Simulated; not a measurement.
# Ni2O4ISm, r2SCAN: a self-consistent calculation at fixed positions

Program: an electronic-structure code (development build), plane waves with its own PAW datasets. The cell is a known structure type with other elements put in, then strained and with its atoms displaced. It was generated, and needn't be a real material.

## Input

Lengths are in Å, energies in eV and positions fractional. Keys for the starting density, mixing and convergence are left out.

```yaml
crystal:
  lattice:
    - [3.45279, -0.011232, -0.086873]
    - [-0.011232, 3.49713, 0.051063]
    - [-0.211673, 0.124419, 8.534086]
  atoms:
    - { symbol: Ni, position: [0.4896, 0.518176, 0.733371] }
    - { symbol: Ni, position: [0.489044, 0.538655, 0.257663] }
    - { symbol: O, position: [0.475751, 0.004671, 0.851602] }
    - { symbol: O, position: [0.999903, 0.51445, 0.852267] }
    - { symbol: O, position: [0.513171, 0.987364, 0.148538] }
    - { symbol: O, position: [0.977013, 0.495034, 0.152644] }
    - { symbol: I, position: [0.015877, 0.009092, 0.49613] }
    - { symbol: Sm, position: [0.962473, 0.025742, 0.996989] }
kpoints:
  mp_grid: { grid: [5, 5, 2], shift: [0.5, 0.5, 0.0] }
magnetization:
  spin_polarized: false
scf:
  occupations: { method: fermi_dirac }
  lower_state_search: standard
hamiltonian:
  pseudopotentials: { kind: paw }
  xc: r2scan
basis:
  ecutwfc: 500
```

## Result

- Free energy: -29743.6071 eV per cell, -3717.9509 eV per atom (its zero depends on the PAW datasets)
- Energy extrapolated to zero smearing: -29743.3859 eV per cell
- Valence electrons: 93
- k-points at the start of the run: 26
- Spin: not polarised

Electrons near each atom are the smooth valence density's integral over a sphere (radii in Å: Ni 1.38, O 0.95, I 1.40, Sm 1.40). The spheres may overlap, only waves up to 11 Å⁻¹ are summed, and the values aren't ionic charges.

| Atom | Electrons |
|---|---|
| Ni 1 | 17.60 |
| Ni 2 | 17.93 |
| O 3 | 5.76 |
| O 4 | 5.75 |
| O 5 | 5.78 |
| O 6 | 5.74 |
| I 7 | 15.11 |
| Sm 8 | 14.49 |

Long-wave Fourier components of the smooth valence density, as its integral over the cell times exp(-iG·r), in electrons:

| h k l | d, Å | Re | Im |
|---|---|---|---|
| 0 0 1 | 8.523 | 9.90 | -0.28 |
| 0 0 2 | 4.262 | -12.5 | -0.56 |
| 0 1 0 | 3.496 | -7.01 | 3.41 |
| 1 0 0 | 3.450 | -7.68 | -0.40 |
| 0 1 1 | 3.268 | 2.39 | -1.18 |
| 1 0 -1 | 3.254 | -0.91 | 3.66 |
| 0 1 -1 | 3.202 | -1.12 | -0.65 |
| 1 0 1 | 3.144 | 1.66 | 3.44 |
| 0 0 3 | 2.841 | -11.9 | 0.65 |
| 1 0 -2 | 2.749 | 40.8 | 0.16 |
| 0 1 2 | 2.742 | 42.2 | -4.29 |
| 0 1 -2 | 2.665 | 41.3 | -8.43 |
| 1 0 2 | 2.618 | 42.1 | 4.66 |
| 1 -1 0 | 2.462 | 23.0 | 7.41 |

This state isn't known to be the ground state.
